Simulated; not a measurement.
# TeLi2, r2SCANh: a self-consistent calculation at fixed positions

Program: an electronic-structure code (development build), plane waves with its own PAW datasets. The cell matches entry 1010875 of the Crystallography Open Database, at 1.019 times its volume per atom.

## Input

Lengths are in Å, energies in eV and positions fractional. Keys for the starting density, mixing and convergence are left out.

```yaml
crystal:
  lattice:
    - [0.0, 3.272666, 3.272666]
    - [3.272666, 0.0, 3.272666]
    - [3.272666, 3.272666, 0.0]
  atoms:
    - { symbol: Te, position: [0.0, 0.0, 0.0] }
    - { symbol: Li, position: [0.25, 0.25, 0.25] }
    - { symbol: Li, position: [0.75, 0.75, 0.75] }
kpoints:
  mp_grid: { grid: [3, 3, 3], shift: [0, 0, 0] }
magnetization:
  spin_polarized: false
scf:
  occupations: { method: gaussian, width: 0.0856 }
hamiltonian:
  pseudopotentials: { kind: paw }
  xc: r2scanh
basis:
  ecutwfc: 500
```

## Result

The hybrid ran on the mesh above. Its free energy and density were then corrected to a 5×5×5 mesh, by adding the change that an r2SCAN run showed between the two meshes.

- Free energy: -7408.7153 eV per cell, -2469.5718 eV per atom (its zero depends on the PAW datasets)
- Valence electrons: 22
- k-points at the start of the run: 4
- Spin: not polarised

Electrons near each atom are the smooth valence density's integral over a sphere (radii in Å: Te 1.40, Li 1.40). The spheres may overlap, only waves up to 11 Å⁻¹ are summed, and the values aren't ionic charges.

| Atom | Electrons |
|---|---|
| Te 1 | 14.26 |
| Li 2 | 2.58 |
| Li 3 | 2.58 |

Long-wave Fourier components of the smooth valence density, as its integral over the cell times exp(-iG·r), in electrons:

| h k l | d, Å | Re | Im |
|---|---|---|---|
| 0 0 1 | 3.779 | 11.3 | 0.00 |
| 0 1 0 | 3.779 | 11.3 | 0.00 |
| 1 0 0 | 3.779 | 11.3 | 0.00 |
| 1 1 1 | 3.779 | 11.3 | 0.00 |
| 0 1 1 | 3.273 | 6.36 | 0.00 |
| 1 0 1 | 3.273 | 6.36 | 0.00 |
| 1 1 0 | 3.273 | 6.36 | 0.00 |
| 0 1 -1 | 2.314 | 10.3 | 0.00 |
| 1 0 -1 | 2.314 | 10.3 | 0.00 |
| 1 1 2 | 2.314 | 10.3 | 0.00 |
| 1 2 1 | 2.314 | 10.3 | 0.00 |
| 1 -1 0 | 2.314 | 10.3 | 0.00 |
| 2 1 1 | 2.314 | 10.3 | 0.00 |
| 1 1 -1 | 1.974 | 5.78 | 0.00 |

This state isn't known to be the ground state.
